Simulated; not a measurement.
# Sr2Ag2P2, r2SCAN: a self-consistent calculation at fixed positions

Program: an electronic-structure code (development build), plane waves with its own PAW datasets. The cell is a known structure type with other elements put in, at an estimated volume. It was generated, and needn't be a real material.

## Input

Lengths are in Å, energies in eV and positions fractional. Keys for the starting density, mixing and convergence are left out.

```yaml
crystal:
  lattice:
    - [4.553478, 0.0, 0.0]
    - [-2.276739, 3.943427, 0.0]
    - [0.0, 0.0, 7.919092]
  atoms:
    - { symbol: Sr, position: [0.0, 0.0, 0.0] }
    - { symbol: Sr, position: [0.0, 0.0, 0.5] }
    - { symbol: Ag, position: [0.3333, 0.6667, 0.25] }
    - { symbol: Ag, position: [0.6666, 0.3333, 0.75] }
    - { symbol: P, position: [0.3333, 0.6667, 0.75] }
    - { symbol: P, position: [0.6666, 0.3333, 0.25] }
kpoints:
  mp_grid: { grid: [5, 5, 3], shift: [0.0, 0.0, 0.5] }
magnetization:
  spin_polarized: false
scf:
  occupations: { method: fermi_dirac }
  lower_state_search: "off"
hamiltonian:
  pseudopotentials: { kind: paw }
  xc: r2scan
basis:
  ecutwfc: 500
```

## Result

- Free energy: -23841.6023 eV per cell, -3973.6004 eV per atom (its zero depends on the PAW datasets)
- Energy extrapolated to zero smearing: -23841.6009 eV per cell
- Valence electrons: 68
- k-points at the start of the run: 18
- Spin: not polarised

Electrons near each atom are the smooth valence density's integral over a sphere (radii in Å: Sr 1.40, Ag 1.40, P 1.39). The spheres may overlap, only waves up to 11 Å⁻¹ are summed, and the values aren't ionic charges.

| Atom | Electrons |
|---|---|
| Sr 1 | 8.02 |
| Sr 2 | 8.02 |
| Ag 3 | 18.13 |
| Ag 4 | 18.13 |
| P 5 | 4.46 |
| P 6 | 4.46 |

Long-wave Fourier components of the smooth valence density, as its integral over the cell times exp(-iG·r), in electrons:

| h k l | d, Å | Re | Im |
|---|---|---|---|
| 0 0 2 | 3.959 | -23.3 | 0.00 |
| 1 0 0 | 3.943 | -5.72 | -0.01 |
| 1 -1 0 | 3.943 | -5.72 | -0.01 |
| 0 1 0 | 3.943 | -5.70 | 0.00 |
| 1 0 1 | 3.530 | -20.0 | -0.01 |
| 1 0 -1 | 3.530 | 20.0 | 0.01 |
| 1 -1 1 | 3.530 | 20.0 | 0.01 |
| 1 -1 -1 | 3.530 | -20.0 | -0.01 |
| 0 1 1 | 3.530 | 20.0 | 0.00 |
| 0 1 -1 | 3.530 | -20.0 | 0.00 |
| 1 0 2 | 2.794 | 21.9 | 0.00 |
| 1 0 -2 | 2.794 | 21.9 | 0.00 |
| 1 -1 2 | 2.794 | 21.9 | 0.00 |
| 1 -1 -2 | 2.794 | 21.9 | 0.00 |

This state isn't known to be the ground state.
